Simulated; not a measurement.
# Sm2P2, PBE +U: a self-consistent calculation at fixed positions

Program: an electronic-structure code (development build), plane waves with its own PAW datasets. The cell is a known structure type with other elements put in, at an estimated volume. It was generated, and needn't be a real material.

## Input

Lengths are in Å, energies in eV and positions fractional. Keys for the starting density, mixing and convergence are left out.

```yaml
crystal:
  lattice:
    - [2.89679175, 2.89679175, 5.79358351]
    - [5.79358351, 2.89679175, 2.89679175]
    - [2.89679175, 5.79358351, 2.89679175]
  atoms:
    - { symbol: Sm, position: [0.0, 0.0, 0.0], spin: 5.0 }
    - { symbol: Sm, position: [0.5, 0.5, 0.5], spin: -5.0 }
    - { symbol: P, position: [0.25, 0.25, 0.25] }
    - { symbol: P, position: [0.75, 0.75, 0.75] }
kpoints:
  mp_grid: { grid: [5, 5, 5], shift: [0.5, 0.5, 0.5] }
magnetization:
  spin_polarized: true
scf:
  occupations: { method: fermi_dirac }
hamiltonian:
  pseudopotentials: { kind: paw }
  xc: pbe
  hubbard:
    projectors: all-electron-ortho-atomic
    sites: [{ species: Sm, l: f, u_eff: 6.43 }]
basis:
  ecutwfc: 420
```

## Result

- Free energy: -18003.7343 eV per cell, -4500.9336 eV per atom (its zero depends on the PAW datasets)
- Energy extrapolated to zero smearing: -18003.7227 eV per cell
- Valence electrons: 42
- k-points at the start of the run: 63 (the crystal's symmetry wasn't imposed)
- Spin: collinear
- Total spin moment of the cell: about 0.0 μB

Electrons near each atom are the smooth valence density's integral over a sphere (radii in Å: Sm 1.40, P 1.39). The spheres may overlap, only waves up to 11 Å⁻¹ are summed, and the values aren't ionic charges. The spin moments are the program's own, from other spheres that don't overlap.

| Atom | Electrons | Spin moment, μB |
|---|---|---|
| Sm 1 | 13.58 | 5.05 |
| Sm 2 | 13.58 | -5.05 |
| P 3 | 4.60 | 0.00 |
| P 4 | 4.60 | 0.00 |

Long-wave Fourier components of the smooth valence density, as its integral over the cell times exp(-iG·r), in electrons:

| h k l | d, Å | Re | Im |
|---|---|---|---|
| 0 1 1 | 3.345 | 14.3 | 0.00 |
| 1 1 0 | 3.345 | 14.3 | 0.00 |
| 1 0 1 | 3.345 | 14.3 | 0.00 |
| 2 2 2 | 3.345 | 14.3 | 0.00 |
| 1 2 1 | 2.897 | 19.9 | 0.00 |
| 1 1 2 | 2.897 | 19.9 | 0.00 |
| 2 1 1 | 2.897 | 19.9 | 0.00 |
| 0 1 -1 | 2.048 | 11.2 | 0.00 |
| 1 -1 0 | 2.048 | 11.2 | 0.00 |
| 1 0 -1 | 2.048 | 11.2 | 0.00 |
| 3 3 2 | 2.048 | 11.2 | 0.00 |
| 2 3 3 | 2.048 | 11.2 | 0.00 |
| 3 2 3 | 2.048 | 11.2 | 0.00 |
| 0 2 0 | 1.747 | 7.81 | 0.00 |

This state isn't known to be the ground state. An open f shell has many self-consistent states, and a run often ends in a higher one.
